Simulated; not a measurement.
# Cu4O4Cl4, PBE: a self-consistent calculation at fixed positions

Program: an electronic-structure code (development build), plane waves with its own PAW datasets. The cell is a known structure type with other elements put in, at an estimated volume. It was generated, and needn't be a real material.

## Input

Lengths are in Å, energies in eV and positions fractional. Keys for the starting density, mixing and convergence are left out.

```yaml
crystal:
  lattice:
    - [3.75926915, 0.0, 0.0]
    - [0.0, 3.3081565, 0.0]
    - [0.0, 0.0, 15.33781838]
  atoms:
    - { symbol: Cu, position: [0.0, 0.5, 0.0485], spin: 1.0 }
    - { symbol: Cu, position: [0.0, 0.5, 0.5485], spin: 1.0 }
    - { symbol: Cu, position: [0.5, 0.0, 0.4515], spin: 1.0 }
    - { symbol: Cu, position: [0.5, 0.0, 0.9515], spin: -1.0 }
    - { symbol: O, position: [0.0, 0.0, 0.4585] }
    - { symbol: O, position: [0.0, 0.0, 0.9585] }
    - { symbol: O, position: [0.5, 0.5, 0.0415] }
    - { symbol: O, position: [0.5, 0.5, 0.5415] }
    - { symbol: Cl, position: [0.0, 0.0, 0.1525] }
    - { symbol: Cl, position: [0.0, 0.0, 0.6525] }
    - { symbol: Cl, position: [0.5, 0.5, 0.3475] }
    - { symbol: Cl, position: [0.5, 0.5, 0.8475] }
kpoints:
  mp_grid: { grid: [5, 5, 2], shift: [0.0, 0.5, 0.0] }
magnetization:
  spin_polarized: true
scf:
  occupations: { method: fermi_dirac }
hamiltonian:
  pseudopotentials: { kind: paw }
  xc: pbe
total_charge: 1
basis:
  ecutwfc: 420
```

## Result

- Free energy: -33086.6575 eV per cell, -2757.2215 eV per atom (its zero depends on the PAW datasets)
- Energy extrapolated to zero smearing: -33086.4767 eV per cell
- Valence electrons: 127
- k-points at the start of the run: 18
- Spin: collinear
- Total spin moment of the cell: about 0.0 μB

Electrons near each atom are the smooth valence density's integral over a sphere (radii in Å: Cu 1.40, O 0.95, Cl 1.28). The spheres may overlap, only waves up to 11 Å⁻¹ are summed, and the values aren't ionic charges. The spin moments are the program's own, from other spheres that don't overlap.

| Atom | Electrons | Spin moment, μB |
|---|---|---|
| Cu 1 | 19.08 | -0.29 |
| Cu 2 | 19.08 | 0.29 |
| Cu 3 | 19.08 | 0.29 |
| Cu 4 | 19.08 | -0.30 |
| O 5 | 5.56 | 0.24 |
| O 6 | 5.56 | -0.24 |
| O 7 | 5.56 | -0.24 |
| O 8 | 5.56 | 0.24 |
| Cl 9 | 6.07 | -0.16 |
| Cl 10 | 6.07 | 0.16 |
| Cl 11 | 6.07 | 0.16 |
| Cl 12 | 6.07 | -0.16 |

Long-wave Fourier components of the smooth valence density, as its integral over the cell times exp(-iG·r), in electrons:

| h k l | d, Å | Re | Im |
|---|---|---|---|
| 0 0 2 | 7.669 | 70.2 | 0.00 |
| 0 0 4 | 3.834 | 17.5 | 0.00 |
| 1 0 2 | 3.376 | 0.00 | -39.9 |
| 1 0 -2 | 3.376 | 0.00 | 39.9 |
| 0 1 2 | 3.038 | 0.00 | 28.5 |
| 0 1 -2 | 3.038 | 0.00 | -28.5 |
| 1 0 4 | 2.684 | 0.00 | -30.3 |
| 1 0 -4 | 2.684 | 0.00 | 30.3 |
| 0 0 6 | 2.556 | -4.48 | 0.00 |
| 0 1 4 | 2.505 | 0.00 | 68.9 |
| 0 1 -4 | 2.505 | 0.00 | -68.9 |
| 1 1 0 | 2.483 | -27.2 | 0.00 |
| 1 -1 0 | 2.483 | -27.2 | 0.00 |
| 1 1 2 | 2.363 | -32.0 | 0.00 |

This state isn't known to be the ground state.
